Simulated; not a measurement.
# La2Cu2Si4, PBE with spin-orbit coupling: a self-consistent calculation at fixed positions

Program: an electronic-structure code (development build), plane waves with its own PAW datasets. The cell is a known structure type with other elements put in, at an estimated volume. It was generated, and needn't be a real material.

## Input

Lengths are in Å, energies in eV and positions fractional. Keys for the starting density, mixing and convergence are left out.

```yaml
crystal:
  lattice:
    - [4.1845945, 0.0, 0.0]
    - [2.09229725, -8.82648989, 0.0]
    - [0.0, 0.0, -4.06677505]
  atoms:
    - { symbol: La, position: [0.1052, 0.7896, 0.75] }
    - { symbol: La, position: [0.8948, 0.2104, 0.25] }
    - { symbol: Cu, position: [0.7478, 0.5044, 0.75], spin: 1, spin_axis: [0.0, 0.0, -1.0] }
    - { symbol: Cu, position: [0.2522, 0.4956, 0.25], spin: 1, spin_axis: [0.0, 0.0, -1.0] }
    - { symbol: Si, position: [0.455, 0.09, 0.75] }
    - { symbol: Si, position: [0.545, 0.91, 0.25] }
    - { symbol: Si, position: [0.316, 0.368, 0.75] }
    - { symbol: Si, position: [0.684, 0.632, 0.25] }
kpoints:
  mp_grid: { grid: [5, 2, 5], shift: [0.5, 0.5, 0.0] }
magnetization:
  noncollinear: true
  spin_orbit: true
scf:
  occupations: { method: fermi_dirac }
hamiltonian:
  pseudopotentials: { kind: paw_fr }
  xc: pbe
basis:
  ecutwfc: 420
```

## Result

- Free energy: -28309.8375 eV per cell, -3538.7297 eV per atom (its zero depends on the PAW datasets)
- Energy extrapolated to zero smearing: -28309.7965 eV per cell
- Valence electrons: 76
- k-points at the start of the run: 15
- Spin: spinor wavefunctions, with every site's spin moment under 0.01 μB

Electrons near each atom are the smooth valence density's integral over a sphere (radii in Å: La 1.40, Cu 1.40, Si 1.40). The spheres may overlap, only waves up to 11 Å⁻¹ are summed, and the values aren't ionic charges.

| Atom | Electrons |
|---|---|
| La 1 | 8.27 |
| La 2 | 8.27 |
| Cu 3 | 18.86 |
| Cu 4 | 18.86 |
| Si 5 | 3.38 |
| Si 6 | 3.38 |
| Si 7 | 3.56 |
| Si 8 | 3.56 |

Long-wave Fourier components of the smooth valence density, as the integral over the cell of the density times exp(-iG·r), in electrons:

| h k l | d, Å | Re | Im |
|---|---|---|---|
| 0 1 0 | 8.826 | -30.7 | 0.00 |
| 0 2 0 | 4.413 | 23.0 | 0.00 |
| 1 0 0 | 4.072 | 3.73 | 0.00 |
| 1 1 0 | 4.072 | 3.72 | 0.00 |
| 0 1 1 | 3.694 | -6.95 | 0.00 |
| 0 1 -1 | 3.694 | 6.95 | 0.00 |
| 1 2 0 | 3.410 | -1.69 | 0.00 |
| 1 -1 0 | 3.410 | -1.70 | 0.00 |
| 0 2 1 | 2.991 | -2.29 | 0.00 |
| 0 2 -1 | 2.991 | 2.29 | 0.00 |
| 0 3 0 | 2.942 | -32.5 | 0.00 |
| 1 0 1 | 2.877 | -21.8 | 0.00 |
| 1 0 -1 | 2.877 | 21.8 | 0.00 |
| 1 1 1 | 2.877 | 21.8 | 0.00 |

This state isn't known to be the ground state.
